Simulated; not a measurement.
# B4, PBE: a self-consistent calculation at fixed positions

Program: an electronic-structure code (development build), plane waves with its own PAW datasets. The cell is a known structure type with other elements put in, at an estimated volume. It was generated, and needn't be a real material.

## Input

Lengths are in Å, energies in eV and positions fractional. Keys for the starting density, mixing and convergence are left out.

```yaml
crystal:
  lattice:
    - [1.618017, 2.740576, 0.0]
    - [1.618017, -2.740576, 0.0]
    - [0.0, 0.0, -3.236749]
  atoms:
    - { symbol: B, position: [0.1549, 0.8451, 0.919] }
    - { symbol: B, position: [0.3451, 0.6549, 0.419] }
    - { symbol: B, position: [0.8451, 0.1549, 0.081] }
    - { symbol: B, position: [0.6549, 0.3451, 0.581] }
kpoints:
  mp_grid: { grid: [6, 6, 6], shift: [0.0, 0.0, 0.5] }
magnetization:
  spin_polarized: false
scf:
  occupations: { method: gaussian, width: 0.135 }
  lower_state_search: "off"
hamiltonian:
  pseudopotentials: { kind: paw }
  xc: pbe
basis:
  ecutwfc: 420
```

## Result

- Free energy: -622.1392 eV per cell, -155.5348 eV per atom (its zero depends on the PAW datasets)
- Energy extrapolated to zero smearing: -622.1392 eV per cell
- Valence electrons: 12
- k-points at the start of the run: 39
- Spin: not polarised

Electrons near each atom are the smooth valence density's integral over a sphere (radii in Å: B 1.15). The spheres may overlap, only waves up to 11 Å⁻¹ are summed, and the values aren't ionic charges.

| Atom | Electrons |
|---|---|
| B 1 | 3.15 |
| B 2 | 3.15 |
| B 3 | 3.15 |
| B 4 | 3.15 |

Long-wave Fourier components of the smooth valence density, as its integral over the cell times exp(-iG·r), in electrons:

| h k l | d, Å | Re | Im |
|---|---|---|---|
| 1 -1 0 | 2.741 | -1.50 | 0.00 |
| 0 1 1 | 2.112 | 1.32 | 0.00 |
| 0 1 -1 | 2.112 | 1.32 | 0.00 |
| 1 0 1 | 2.112 | 1.32 | 0.00 |
| 1 0 -1 | 2.112 | 1.32 | 0.00 |
| 1 -1 1 | 2.091 | 1.05 | 0.00 |
| 1 -1 -1 | 2.091 | -1.05 | 0.00 |
| 0 0 2 | 1.618 | 0.41 | 0.00 |
| 1 1 0 | 1.618 | 0.64 | 0.00 |
| 1 -2 1 | 1.428 | 0.11 | 0.00 |
| 1 -2 -1 | 1.428 | 0.11 | 0.00 |
| 2 -1 1 | 1.428 | 0.11 | 0.00 |
| 2 -1 -1 | 1.428 | 0.11 | 0.00 |
| 0 1 2 | 1.399 | 0.08 | 0.00 |

This state isn't known to be the ground state.
